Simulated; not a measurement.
# NaYbSe2, PBE: a self-consistent calculation at fixed positions

Program: an electronic-structure code (development build), plane waves with its own PAW datasets. The cell is strained, with displaced atoms. It was generated, and needn't be a real material.

## Input

Lengths are in Å, energies in eV and positions fractional. Keys for the starting density, mixing and convergence are left out.

```yaml
crystal:
  lattice:
    - [1.966439, 3.387109, -0.015405]
    - [-1.984517, 3.397546, -0.043174]
    - [0.05342, -2.319272, 6.743419]
  atoms:
    - { symbol: Na, position: [0.94669, 0.047485, 0.978816] }
    - { symbol: Yb, position: [0.503742, 0.498935, 0.493342] }
    - { symbol: Se, position: [0.28674, 0.251278, 0.743111] }
    - { symbol: Se, position: [0.772672, 0.755957, 0.268645] }
kpoints:
  mp_grid: { grid: [5, 5, 3], shift: [0.5, 0.0, 0.0] }
magnetization:
  spin_polarized: false
scf:
  occupations: { method: fermi_dirac }
  lower_state_search: "off"
hamiltonian:
  pseudopotentials: { kind: paw }
  xc: pbe
basis:
  ecutwfc: 420
```

## Result

- Free energy: -26225.0486 eV per cell, -6556.2622 eV per atom (its zero depends on the PAW datasets)
- Energy extrapolated to zero smearing: -26224.9579 eV per cell
- Valence electrons: 65
- k-points at the start of the run: 38
- Spin: not polarised

Electrons near each atom are the smooth valence density's integral over a sphere (radii in Å: Na 1.40, Yb 1.40, Se 1.40). The spheres may overlap, only waves up to 11 Å⁻¹ are summed, and the values aren't ionic charges.

| Atom | Electrons |
|---|---|
| Na 1 | 8.39 |
| Yb 2 | 22.10 |
| Se 3 | 15.14 |
| Se 4 | 15.16 |

Long-wave Fourier components of the smooth valence density, as its integral over the cell times exp(-iG·r), in electrons:

| h k l | d, Å | Re | Im |
|---|---|---|---|
| 0 0 1 | 6.723 | -16.0 | 0.28 |
| 0 1 0 | 3.362 | -10.4 | -2.18 |
| 0 0 2 | 3.361 | 0.98 | 5.02 |
| 1 0 0 | 3.361 | -11.9 | 2.89 |
| 1 1 -1 | 3.354 | -7.93 | -0.10 |
| 0 1 -1 | 3.261 | 0.37 | -3.82 |
| 1 0 -1 | 3.224 | 1.26 | 3.66 |
| 1 1 0 | 3.198 | 1.52 | 4.72 |
| 1 1 -2 | 2.837 | 42.5 | -5.86 |
| 1 0 1 | 2.827 | 42.0 | -1.46 |
| 0 1 1 | 2.804 | 42.8 | -1.54 |
| 0 1 -2 | 2.636 | -6.79 | -2.06 |
| 1 0 -2 | 2.598 | -4.59 | 1.57 |
| 1 1 1 | 2.574 | -7.70 | 0.42 |

This state isn't known to be the ground state.
